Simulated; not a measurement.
# SmNi2Sn2, PBE: a self-consistent calculation at fixed positions

Program: an electronic-structure code (development build), plane waves with its own PAW datasets. The cell matches entry 1539398 of the Crystallography Open Database, at 1.042 times its volume per atom.

## Input

Lengths are in Å, energies in eV and positions fractional. Keys for the starting density, mixing and convergence are left out.

```yaml
crystal:
  lattice:
    - [-2.22609678, 2.22609678, 5.1153078]
    - [2.22609678, -2.22609678, 5.1153078]
    - [2.22609678, 2.22609678, -5.1153078]
  atoms:
    - { symbol: Sm, position: [0.0, 0.0, 0.0], spin: 5.0 }
    - { symbol: Ni, position: [0.75, 0.25, 0.5], spin: 2.0 }
    - { symbol: Ni, position: [0.25, 0.75, 0.5], spin: 2.0 }
    - { symbol: Sn, position: [0.375, 0.375, 0.0] }
    - { symbol: Sn, position: [0.625, 0.625, 0.0] }
kpoints:
  mp_grid: { grid: [5, 5, 6], shift: [0.0, 0.0, 0.5] }
magnetization:
  spin_polarized: true
scf:
  occupations: { method: fermi_dirac }
hamiltonian:
  pseudopotentials: { kind: paw }
  xc: pbe
basis:
  ecutwfc: 420
```

## Result

- Free energy: -31974.2271 eV per cell, -6394.8454 eV per atom (its zero depends on the PAW datasets)
- Energy extrapolated to zero smearing: -31974.0553 eV per cell
- Valence electrons: 80
- k-points at the start of the run: 45
- Spin: collinear
- Total spin moment of the cell: about 5.9 μB

Electrons near each atom are the smooth valence density's integral over a sphere (radii in Å: Sm 1.40, Ni 1.38, Sn 1.40). The spheres may overlap, only waves up to 11 Å⁻¹ are summed, and the values aren't ionic charges. The spin moments are the program's own, from other spheres that don't overlap.

| Atom | Electrons | Spin moment, μB |
|---|---|---|
| Sm 1 | 13.68 | 5.62 |
| Ni 2 | 17.60 | 0.03 |
| Ni 3 | 17.60 | 0.03 |
| Sn 4 | 12.55 | -0.01 |
| Sn 5 | 12.55 | -0.01 |

Long-wave Fourier components of the smooth valence density, as its integral over the cell times exp(-iG·r), in electrons:

| h k l | d, Å | Re | Im |
|---|---|---|---|
| 1 1 -1 | 5.115 | -20.0 | 0.00 |
| 0 1 0 | 4.082 | -3.29 | 0.00 |
| 0 1 -1 | 4.082 | -3.29 | 0.00 |
| 1 0 0 | 4.082 | -3.29 | 0.00 |
| 1 0 -1 | 4.082 | -3.29 | 0.00 |
| 0 0 1 | 3.148 | -1.84 | 0.00 |
| 1 -1 0 | 3.148 | -1.84 | 0.00 |
| 1 2 -2 | 2.707 | 18.3 | 0.00 |
| 1 2 -1 | 2.707 | 18.3 | 0.00 |
| 2 1 -2 | 2.707 | 18.3 | 0.00 |
| 2 1 -1 | 2.707 | 18.3 | 0.00 |
| 0 2 -1 | 2.681 | 33.4 | 0.00 |
| 1 1 0 | 2.681 | 33.4 | 0.00 |
| 1 1 -2 | 2.681 | 33.4 | 0.00 |

This state isn't known to be the ground state. An open f shell has many self-consistent states, and a run often ends in a higher one.
